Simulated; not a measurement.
# Zn3S3, r2SCAN: a self-consistent calculation at fixed positions

Program: an electronic-structure code (development build), plane waves with its own PAW datasets. The cell is a known structure type with other elements put in, at an estimated volume. It was generated, and needn't be a real material.

## Input

Lengths are in Å, energies in eV and positions fractional. Keys for the starting density, mixing and convergence are left out.

```yaml
crystal:
  lattice:
    - [3.783249, 0.0, 0.0]
    - [-1.891624, 3.276394, 0.0]
    - [0.0, 0.0, 8.676008]
  atoms:
    - { symbol: Zn, position: [0.3333, 0.0, 0.3333] }
    - { symbol: Zn, position: [0.0, 0.3333, 0.66663] }
    - { symbol: Zn, position: [0.6667, 0.6667, 0.99997] }
    - { symbol: S, position: [0.21, 0.0, 0.8333] }
    - { symbol: S, position: [0.0, 0.21, 0.16663] }
    - { symbol: S, position: [0.79, 0.79, 0.49997] }
kpoints:
  mp_grid: { grid: [6, 6, 2], shift: [0.0, 0.0, 0.5] }
magnetization:
  spin_polarized: false
scf:
  occupations: { method: cold, width: 0.0113 }
  lower_state_search: "off"
hamiltonian:
  pseudopotentials: { kind: paw }
  xc: r2scan
basis:
  ecutwfc: 500
```

## Result

- Free energy: -12697.7264 eV per cell, -2116.2877 eV per atom (its zero depends on the PAW datasets)
- Energy extrapolated to zero smearing: -12697.7264 eV per cell
- Valence electrons: 54
- k-points at the start of the run: 10
- Spin: not polarised

Electrons near each atom are the smooth valence density's integral over a sphere (radii in Å: Zn 1.40, S 1.32). The spheres may overlap, only waves up to 11 Å⁻¹ are summed, and the values aren't ionic charges.

| Atom | Electrons |
|---|---|
| Zn 1 | 11.22 |
| Zn 2 | 11.22 |
| Zn 3 | 11.22 |
| S 4 | 5.42 |
| S 5 | 5.42 |
| S 6 | 5.42 |

Long-wave Fourier components of the smooth valence density, as its integral over the cell times exp(-iG·r), in electrons:

| h k l | d, Å | Re | Im |
|---|---|---|---|
| 0 1 0 | 3.276 | 4.68 | 0.00 |
| 1 0 0 | 3.276 | 4.68 | 0.00 |
| 1 -1 0 | 3.276 | 4.68 | 0.00 |
| 0 1 1 | 3.065 | -1.27 | -2.21 |
| 0 1 -1 | 3.065 | -9.38 | 16.3 |
| 1 0 1 | 3.065 | -9.38 | 16.2 |
| 1 0 -1 | 3.065 | -1.27 | -2.21 |
| 1 -1 1 | 3.065 | 2.55 | 0.00 |
| 1 -1 -1 | 3.065 | 18.8 | 0.00 |
| 0 0 3 | 2.892 | 17.2 | 0.01 |
| 0 1 2 | 2.615 | -14.1 | 24.3 |
| 0 1 -2 | 2.615 | 0.95 | 1.64 |
| 1 0 2 | 2.615 | 0.95 | 1.64 |
| 1 0 -2 | 2.615 | -14.0 | 24.4 |

This state isn't known to be the ground state.
